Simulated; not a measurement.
# PLaS4Cd, r2SCAN: a self-consistent calculation at fixed positions

Program: an electronic-structure code (development build), plane waves with its own PAW datasets. The cell is a crystal's, with a point defect. It was generated, and needn't be a real material.

## Input

Lengths are in Å, energies in eV and positions fractional. Keys for the starting density, mixing and convergence are left out.

```yaml
crystal:
  lattice:
    - [-0.02349, 6.136295, 0.041157]
    - [6.17993, -0.02349, 0.098895]
    - [3.001404, 3.024433, -4.822717]
  atoms:
    - { symbol: P, position: [0.709154, 0.235746, 0.52219] }
    - { symbol: La, position: [0.528681, 0.50144, 0.972789] }
    - { symbol: S, position: [0.363541, 0.943318, 0.707017] }
    - { symbol: S, position: [0.058587, 0.163503, 0.311907] }
    - { symbol: S, position: [0.820124, 0.2642, 0.810835] }
    - { symbol: S, position: [0.649073, 0.633792, 0.273261] }
    - { symbol: Cd, position: [0.038171, 0.007205, 0.988584] }
kpoints:
  mp_grid: { grid: [4, 4, 4], shift: [0.5, 0.0, 0.5] }
magnetization:
  spin_polarized: false
scf:
  occupations: { method: fermi_dirac }
  lower_state_search: "off"
hamiltonian:
  pseudopotentials: { kind: paw }
  xc: r2scan
total_charge: 1
basis:
  ecutwfc: 500
```

## Result

- Free energy: -18926.2120 eV per cell, -2703.7446 eV per atom (its zero depends on the PAW datasets)
- Energy extrapolated to zero smearing: -18926.1547 eV per cell
- Valence electrons: 59
- k-points at the start of the run: 32
- Spin: not polarised

Electrons near each atom are the smooth valence density's integral over a sphere (radii in Å: P 1.39, La 1.40, S 1.32, Cd 1.40). The spheres may overlap, only waves up to 11 Å⁻¹ are summed, and the values aren't ionic charges.

| Atom | Electrons |
|---|---|
| P 1 | 4.59 |
| La 2 | 8.20 |
| S 3 | 5.50 |
| S 4 | 5.39 |
| S 5 | 5.52 |
| S 6 | 5.25 |
| Cd 7 | 18.98 |

Long-wave Fourier components of the smooth valence density, as its integral over the cell times exp(-iG·r), in electrons:

| h k l | d, Å | Re | Im |
|---|---|---|---|
| 0 1 0 | 5.300 | 13.2 | -7.59 |
| 1 0 0 | 5.229 | 9.07 | 3.21 |
| 1 0 1 | 5.167 | 11.8 | -5.74 |
| 0 1 1 | 5.150 | 10.8 | 6.00 |
| 0 0 1 | 4.891 | 18.7 | 2.70 |
| 1 -1 0 | 4.371 | 19.1 | -3.14 |
| 1 1 1 | 4.336 | 18.8 | 0.33 |
| 1 1 0 | 3.297 | 21.5 | -14.7 |
| 1 -1 1 | 3.280 | 20.7 | -12.1 |
| 1 -1 -1 | 3.238 | 16.0 | 5.72 |
| 1 1 2 | 3.195 | 21.8 | 9.56 |
| 0 2 1 | 3.089 | 11.3 | 2.44 |
| 2 0 1 | 3.068 | 8.14 | -7.54 |
| 0 1 -1 | 2.922 | 6.60 | -2.66 |

This state isn't known to be the ground state.
